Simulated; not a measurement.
# Nd2O2, PBEsol +U: a self-consistent calculation at fixed positions

Program: an electronic-structure code (development build), plane waves with its own PAW datasets. The cell is a known structure type with other elements put in, at an estimated volume. It was generated, and needn't be a real material.

## Input

Lengths are in Å, energies in eV and positions fractional. Keys for the starting density, mixing and convergence are left out.

```yaml
crystal:
  lattice:
    - [5.27728926, 2.63864463, 2.63864463]
    - [2.63864463, 5.27728926, 2.63864463]
    - [2.63864463, 2.63864463, 5.27728926]
  atoms:
    - { symbol: Nd, position: [0.0, 0.0, 0.0], spin: 4.0 }
    - { symbol: Nd, position: [0.5, 0.5, 0.5], spin: -4.0 }
    - { symbol: O, position: [0.25, 0.25, 0.25] }
    - { symbol: O, position: [0.75, 0.75, 0.75] }
kpoints:
  mp_grid: { grid: [6, 6, 6], shift: [0.0, 0.0, 0.0] }
magnetization:
  spin_polarized: true
scf:
  occupations: { method: fermi_dirac, width: 0.0374 }
hamiltonian:
  pseudopotentials: { kind: paw }
  xc: pbesol
  hubbard:
    projectors: all-electron-ortho-atomic
    sites: [{ species: Nd, l: f, u_eff: 7.03 }]
basis:
  ecutwfc: 420
```

## Result

- Free energy: -15596.6616 eV per cell, -3899.1654 eV per atom (its zero depends on the PAW datasets)
- Energy extrapolated to zero smearing: -15596.6583 eV per cell
- Valence electrons: 40
- k-points at the start of the run: 112 (the crystal's symmetry wasn't imposed)
- Spin: collinear
- Total spin moment of the cell: about 0.0 μB

Electrons near each atom are the smooth valence density's integral over a sphere (radii in Å: Nd 1.40, O 0.95). The spheres may overlap, only waves up to 11 Å⁻¹ are summed, and the values aren't ionic charges. The spin moments are the program's own, from other spheres that don't overlap.

| Atom | Electrons | Spin moment, μB |
|---|---|---|
| Nd 1 | 11.46 | 3.02 |
| Nd 2 | 11.46 | -3.02 |
| O 3 | 5.54 | 0.00 |
| O 4 | 5.54 | 0.00 |

Long-wave Fourier components of the smooth valence density, as its integral over the cell times exp(-iG·r), in electrons:

| h k l | d, Å | Re | Im |
|---|---|---|---|
| 0 1 1 | 3.047 | 4.22 | 0.00 |
| 1 1 0 | 3.047 | 4.22 | 0.00 |
| 1 0 1 | 3.047 | 4.22 | 0.00 |
| 2 2 2 | 3.047 | 4.22 | 0.00 |
| 1 2 1 | 2.639 | 19.0 | 0.00 |
| 2 1 1 | 2.639 | 19.0 | 0.00 |
| 1 1 2 | 2.639 | 19.0 | 0.00 |
| 1 0 -1 | 1.866 | 10.4 | 0.00 |
| 1 -1 0 | 1.866 | 10.4 | 0.00 |
| 0 1 -1 | 1.866 | 10.4 | 0.00 |
| 2 3 3 | 1.866 | 10.4 | 0.00 |
| 3 3 2 | 1.866 | 10.4 | 0.00 |
| 3 2 3 | 1.866 | 10.4 | 0.00 |
| 2 0 0 | 1.591 | -1.14 | 0.00 |

This state isn't known to be the ground state. An open f shell has many self-consistent states, and a run often ends in a higher one.
